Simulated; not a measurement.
# In2Nb2O8, PBEsol: a self-consistent calculation at fixed positions

Program: an electronic-structure code (development build), plane waves with its own PAW datasets. The cell matches entry 1524100 of the Crystallography Open Database, at 1.036 times its volume per atom.

## Input

Lengths are in Å, energies in eV and positions fractional. Keys for the starting density, mixing and convergence are left out.

```yaml
crystal:
  lattice:
    - [5.20426053, 0.0, 0.0]
    - [0.0, 5.83850449, 0.0]
    - [-0.09647712, 0.0, 4.89119553]
  atoms:
    - { symbol: In, position: [0.25, 0.3175, 0.5] }
    - { symbol: In, position: [0.75, 0.6825, 0.5] }
    - { symbol: Nb, position: [0.25, 0.8221, 0.0] }
    - { symbol: Nb, position: [0.75, 0.1779, 0.0] }
    - { symbol: O, position: [0.901, 0.382, 0.26] }
    - { symbol: O, position: [0.599, 0.382, 0.74] }
    - { symbol: O, position: [0.099, 0.618, 0.74] }
    - { symbol: O, position: [0.401, 0.618, 0.26] }
    - { symbol: O, position: [0.438, 0.102, 0.217] }
    - { symbol: O, position: [0.062, 0.102, 0.783] }
    - { symbol: O, position: [0.562, 0.898, 0.783] }
    - { symbol: O, position: [0.938, 0.898, 0.217] }
kpoints:
  mp_grid: { grid: [4, 3, 4], shift: [0.0, 0.0, 0.0] }
magnetization:
  spin_polarized: false
scf:
  occupations: { method: cold, width: 0.0481 }
  lower_state_search: "off"
hamiltonian:
  pseudopotentials: { kind: paw }
  xc: pbesol
basis:
  ecutwfc: 420
```

## Result

- Free energy: -24535.5345 eV per cell, -2044.6279 eV per atom (its zero depends on the PAW datasets)
- Energy extrapolated to zero smearing: -24535.5345 eV per cell
- Valence electrons: 100
- k-points at the start of the run: 20
- Spin: not polarised

Electrons near each atom are the smooth valence density's integral over a sphere (radii in Å: In 1.40, Nb 1.40, O 0.95). The spheres may overlap, only waves up to 11 Å⁻¹ are summed, and the values aren't ionic charges.

| Atom | Electrons |
|---|---|
| In 1 | 11.56 |
| In 2 | 11.56 |
| Nb 3 | 11.94 |
| Nb 4 | 11.94 |
| O 5 | 5.71 |
| O 6 | 5.71 |
| O 7 | 5.71 |
| O 8 | 5.71 |
| O 9 | 5.72 |
| O 10 | 5.72 |
| O 11 | 5.72 |
| O 12 | 5.72 |

Long-wave Fourier components of the smooth valence density, as its integral over the cell times exp(-iG·r), in electrons:

| h k l | d, Å | Re | Im |
|---|---|---|---|
| 0 1 0 | 5.838 | 1.69 | 0.00 |
| 0 0 1 | 4.891 | 2.13 | 0.00 |
| 1 1 0 | 3.885 | 1.98 | 0.00 |
| 1 -1 0 | 3.885 | -1.98 | 0.00 |
| 0 1 1 | 3.749 | 18.5 | 0.00 |
| 0 1 -1 | 3.749 | 18.5 | 0.00 |
| 1 1 -1 | 3.064 | 24.7 | 0.00 |
| 1 -1 -1 | 3.064 | -24.7 | 0.00 |
| 1 1 1 | 3.020 | 24.2 | 0.00 |
| 1 -1 1 | 3.020 | -24.2 | 0.00 |
| 0 2 0 | 2.919 | -11.1 | 0.00 |
| 2 0 0 | 2.602 | -7.72 | 0.00 |
| 1 2 0 | 2.546 | 3.37 | 0.00 |
| 1 -2 0 | 2.546 | -3.37 | 0.00 |

This state isn't known to be the ground state.
